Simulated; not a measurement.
# CrCaF6, r2SCAN with spin-orbit coupling: a self-consistent calculation at fixed positions

Program: an electronic-structure code (development build), plane waves with its own PAW datasets. The cell is strained, with displaced atoms. It was generated, and needn't be a real material.

## Input

Lengths are in Å, energies in eV and positions fractional. Keys for the starting density, mixing and convergence are left out.

```yaml
crystal:
  lattice:
    - [2.857853, 4.634209, 0.180353]
    - [-2.736965, 4.564415, 0.179936]
    - [-0.039927, -2.882299, 4.395542]
  atoms:
    - { symbol: Cr, position: [0.018572, 0.015742, 0.033047], spin: 3, spin_axis: [0.52461, 0.8507, 0.03311] }
    - { symbol: Ca, position: [0.501645, 0.474402, 0.463101] }
    - { symbol: F, position: [0.196496, 0.614556, 0.796945] }
    - { symbol: F, position: [0.904731, 0.185059, 0.738026] }
    - { symbol: F, position: [0.627506, 0.926376, 0.771616] }
    - { symbol: F, position: [0.7591, 0.406549, 0.220304] }
    - { symbol: F, position: [0.078099, 0.761481, 0.212183] }
    - { symbol: F, position: [0.346123, 0.095916, 0.238332] }
kpoints:
  mp_grid: { grid: [4, 4, 4], shift: [0.0, 0.5, 0.5] }
magnetization:
  noncollinear: true
  spin_orbit: true
scf:
  occupations: { method: fermi_dirac, width: 0.1041 }
hamiltonian:
  pseudopotentials: { kind: paw_fr }
  xc: r2scan
basis:
  ecutwfc: 500
```

## Result

- Free energy: -10068.6838 eV per cell, -1258.5855 eV per atom (its zero depends on the PAW datasets)
- Energy extrapolated to zero smearing: -10068.6755 eV per cell
- Valence electrons: 66
- k-points at the start of the run: 64
- Spin: spinor wavefunctions
- Total spin moment of the cell: about (1.1, 1.7, 0.1) μB

Electrons near each atom are the smooth valence density's integral over a sphere (radii in Å: Cr 1.40, Ca 1.40, F 0.96). The spheres may overlap, only waves up to 11 Å⁻¹ are summed, and the values aren't ionic charges. The spin moments are the program's own, under a smooth weight round each atom that overlaps its neighbours', so an atom can show some of a neighbour's spin and they needn't add up to the total.

| Atom | Electrons | Spin moment (x, y, z), μB |
|---|---|---|
| Cr 1 | 14.33 | 0.97, 1.57, 0.06 |
| Ca 2 | 8.50 | 0.00, 0.00, 0.00 |
| F 3 | 6.69 | 0.06, 0.09, 0.00 |
| F 4 | 6.72 | 0.05, 0.08, 0.00 |
| F 5 | 6.67 | 0.01, 0.01, 0.00 |
| F 6 | 6.73 | 0.06, 0.09, 0.00 |
| F 7 | 6.74 | 0.07, 0.11, 0.00 |
| F 8 | 6.76 | 0.09, 0.15, 0.01 |

Long-wave Fourier components of the smooth valence density, as its integral over the cell times exp(-iG·r), in electrons:

| h k l | d, Å | Re | Im |
|---|---|---|---|
| 1 0 0 | 4.609 | 9.01 | -0.85 |
| 0 1 0 | 4.518 | 7.60 | -1.76 |
| 0 0 1 | 4.505 | 9.14 | -3.81 |
| 1 1 -1 | 4.242 | 11.0 | 1.73 |
| 1 1 0 | 3.944 | 19.1 | 0.97 |
| 1 0 -1 | 3.856 | 21.3 | -2.52 |
| 0 1 -1 | 3.796 | 17.3 | 0.08 |
| 1 0 1 | 2.823 | 10.6 | -2.19 |
| 0 1 1 | 2.804 | 10.5 | 4.23 |
| 1 -1 0 | 2.797 | 1.34 | -2.58 |
| 2 1 -1 | 2.713 | 2.42 | -2.99 |
| 1 2 -1 | 2.655 | -4.96 | -2.93 |
| 1 1 -2 | 2.622 | 14.9 | 1.67 |
| 1 1 1 | 2.414 | -1.92 | -2.39 |

This state isn't known to be the ground state.
